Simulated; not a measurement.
# Mo2O2Ga2, PBE: a self-consistent calculation at fixed positions

Program: an electronic-structure code (development build), plane waves with its own PAW datasets. The cell is a known structure type with other elements put in, at an estimated volume. It was generated, and needn't be a real material.

## Input

Lengths are in Å, energies in eV and positions fractional. Keys for the starting density, mixing and convergence are left out.

```yaml
crystal:
  lattice:
    - [3.135738, 0.0, 0.0]
    - [0.0, 3.135738, 0.0]
    - [0.0, 0.0, 7.213847]
  atoms:
    - { symbol: Mo, position: [0.0, 0.5, 0.12], spin: 2, spin_axis: [0.17408, 0.5813, 0.79485] }
    - { symbol: Mo, position: [0.5, 0.0, 0.88], spin: 2, spin_axis: [-0.48419, 0.73342, -0.47712] }
    - { symbol: O, position: [0.0, 0.0, 0.0] }
    - { symbol: O, position: [0.5, 0.5, 0.0] }
    - { symbol: Ga, position: [0.0, 0.5, 0.675] }
    - { symbol: Ga, position: [0.5, 0.0, 0.325] }
kpoints:
  mp_grid: { grid: [6, 6, 3], shift: [0.5, 0.5, 0.5] }
magnetization:
  noncollinear: true
  spin_orbit: false
scf:
  occupations: { method: fermi_dirac }
hamiltonian:
  pseudopotentials: { kind: paw }
  xc: pbe
basis:
  ecutwfc: 420
```

## Result

- Free energy: -18601.8620 eV per cell, -3100.3103 eV per atom (its zero depends on the PAW datasets)
- Energy extrapolated to zero smearing: -18601.8189 eV per cell
- Valence electrons: 66
- k-points at the start of the run: 12
- Spin: spinor wavefunctions, with every site's spin moment under 0.01 μB

Electrons near each atom are the smooth valence density's integral over a sphere (radii in Å: Mo 1.40, O 0.95, Ga 1.40). The spheres may overlap, only waves up to 11 Å⁻¹ are summed, and the values aren't ionic charges.

| Atom | Electrons |
|---|---|
| Mo 1 | 15.03 |
| Mo 2 | 15.03 |
| O 3 | 6.44 |
| O 4 | 6.44 |
| Ga 5 | 12.18 |
| Ga 6 | 12.18 |

Long-wave Fourier components of the smooth valence density, as its integral over the cell times exp(-iG·r), in electrons:

| h k l | d, Å | Re | Im |
|---|---|---|---|
| 0 0 1 | 7.214 | 18.5 | 0.00 |
| 0 0 2 | 3.607 | -1.18 | 0.00 |
| 0 1 1 | 2.876 | 0.00 | -5.59 |
| 0 1 -1 | 2.876 | 0.00 | 5.59 |
| 1 0 1 | 2.876 | 0.00 | 5.59 |
| 1 0 -1 | 2.876 | 0.00 | -5.59 |
| 0 0 3 | 2.405 | 15.7 | 0.00 |
| 0 1 2 | 2.366 | 0.00 | 24.2 |
| 0 1 -2 | 2.366 | 0.00 | -24.2 |
| 1 0 2 | 2.366 | 0.00 | -24.2 |
| 1 0 -2 | 2.366 | 0.00 | 24.2 |
| 1 1 0 | 2.217 | -18.7 | 0.00 |
| 1 -1 0 | 2.217 | -18.7 | 0.00 |
| 1 1 1 | 2.119 | 5.86 | 0.00 |

This state isn't known to be the ground state.
